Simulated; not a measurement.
# Ru4Al2, r2SCAN: a self-consistent calculation at fixed positions

Program: an electronic-structure code (development build), plane waves with its own PAW datasets. The cell is a known structure type with other elements put in, then strained and with its atoms displaced. It was generated, and needn't be a real material.

## Input

Lengths are in Å, energies in eV and positions fractional. Keys for the starting density, mixing and convergence are left out.

```yaml
crystal:
  lattice:
    - [0.05125, 3.290682, 3.217271]
    - [3.434773, 0.076284, 3.192236]
    - [3.504644, 3.335518, 0.006414]
  atoms:
    - { symbol: Ru, position: [0.631861, 0.629281, 0.615778] }
    - { symbol: Ru, position: [0.1333, 0.614347, 0.63088] }
    - { symbol: Ru, position: [0.633503, 0.629136, 0.116043] }
    - { symbol: Ru, position: [0.623807, 0.119786, 0.628017] }
    - { symbol: Al, position: [0.00309, 0.9945, 0.007026] }
    - { symbol: Al, position: [0.2451, 0.256336, 0.247397] }
kpoints:
  mp_grid: { grid: [5, 5, 5], shift: [0.5, 0.0, 0.0] }
magnetization:
  spin_polarized: false
scf:
  occupations: { method: fermi_dirac }
  lower_state_search: "off"
hamiltonian:
  pseudopotentials: { kind: paw }
  xc: r2scan
basis:
  ecutwfc: 500
```

## Result

- Free energy: -24638.9665 eV per cell, -4106.4944 eV per atom (its zero depends on the PAW datasets)
- Energy extrapolated to zero smearing: -24638.8923 eV per cell
- Valence electrons: 70
- k-points at the start of the run: 63
- Spin: not polarised

Electrons near each atom are the smooth valence density's integral over a sphere (radii in Å: Ru 1.40, Al 1.40). The spheres may overlap, only waves up to 11 Å⁻¹ are summed, and the values aren't ionic charges.

| Atom | Electrons |
|---|---|
| Ru 1 | 16.40 |
| Ru 2 | 16.47 |
| Ru 3 | 16.44 |
| Ru 4 | 16.53 |
| Al 5 | 2.54 |
| Al 6 | 2.52 |

Long-wave Fourier components of the smooth valence density, as its integral over the cell times exp(-iG·r), in electrons:

| h k l | d, Å | Re | Im |
|---|---|---|---|
| 1 1 1 | 3.863 | -15.5 | -15.3 |
| 0 0 1 | 3.851 | -14.9 | 15.8 |
| 1 0 0 | 3.788 | -14.9 | 15.5 |
| 0 1 0 | 3.749 | -15.0 | 15.4 |
| 0 1 1 | 3.442 | 0.19 | 0.01 |
| 1 0 1 | 3.273 | 0.94 | -0.12 |
| 1 1 0 | 3.201 | -2.11 | 0.02 |
| 1 1 2 | 2.416 | 0.05 | -1.07 |
| 1 0 -1 | 2.351 | -0.05 | 0.40 |
| 1 2 1 | 2.337 | -0.08 | -0.15 |
| 1 -1 0 | 2.330 | -0.04 | 0.76 |
| 2 1 1 | 2.300 | -0.17 | 0.61 |
| 0 1 -1 | 2.277 | -0.24 | 0.36 |
| 0 1 2 | 2.074 | 7.77 | 9.30 |

This state isn't known to be the ground state.
